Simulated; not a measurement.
# OsF2, PBE: a self-consistent calculation at fixed positions

Program: an electronic-structure code (development build), plane waves with its own PAW datasets. The system is an isolated atom, molecule or cluster in a periodic box.

## Input

Lengths are in Å, energies in eV and positions fractional. Keys for the starting density, mixing and convergence are left out.

```yaml
crystal:
  lattice:
    - [14.250413, 0.0, 0.0]
    - [0.0, 11.619464, 0.0]
    - [0.0, 0.0, 11.313787]
  atoms:
    - { symbol: Os, position: [0.487841218, 0.50474007, 0.506142161], spin: 2 }
    - { symbol: F, position: [0.375621778, 0.539327701, 0.473118785] }
    - { symbol: F, position: [0.624378222, 0.460672299, 0.526881215] }
kpoints:
  mp_grid: { grid: [1, 1, 1], shift: [0.0, 0.0, 0.0] }
magnetization:
  spin_polarized: true
scf:
  occupations: { method: gaussian, width: 0.088 }
hamiltonian:
  pseudopotentials: { kind: paw }
  xc: pbe
basis:
  ecutwfc: 420
```

## Result

- Free energy: -12994.6379 eV per cell, -4331.5460 eV per atom (its zero depends on the PAW datasets)
- Energy extrapolated to zero smearing: -12994.6306 eV per cell
- Valence electrons: 30
- k-points at the start of the run: 1
- Spin: collinear
- Total spin moment of the cell: about 4.0 μB

Electrons near each atom are the smooth valence density's integral over a sphere (radii in Å: Os 1.40, F 0.96). The spheres may overlap, only waves up to 11 Å⁻¹ are summed, and the values aren't ionic charges. The spin moments are the program's own, from other spheres that don't overlap.

| Atom | Electrons | Spin moment, μB |
|---|---|---|
| Os 1 | 15.04 | 1.25 |
| F 2 | 6.87 | 0.22 |
| F 3 | 6.64 | 0.15 |

Long-wave Fourier components of the smooth valence density, as its integral over the cell times exp(-iG·r), in electrons:

| h k l | d, Å | Re | Im |
|---|---|---|---|
| 1 0 0 | 14.250 | -25.2 | -1.02 |
| 0 1 0 | 11.620 | -28.6 | 0.40 |
| 0 0 1 | 11.314 | -28.8 | 0.61 |
| 1 1 0 | 9.005 | 26.5 | 0.59 |
| 1 -1 0 | 9.005 | 21.6 | 1.39 |
| 1 0 1 | 8.861 | 22.5 | 0.40 |
| 1 0 -1 | 8.861 | 25.8 | 1.57 |
| 0 1 1 | 8.106 | 28.1 | -0.97 |
| 0 1 -1 | 8.106 | 27.0 | 0.19 |
| 2 0 0 | 7.125 | 13.8 | 1.96 |
| 1 1 1 | 7.046 | -24.3 | -0.01 |
| 1 1 -1 | 7.046 | -26.6 | -1.13 |
| 1 -1 1 | 7.046 | -18.8 | -0.79 |
| 1 -1 -1 | 7.046 | -22.7 | -1.89 |

This state isn't known to be the ground state.
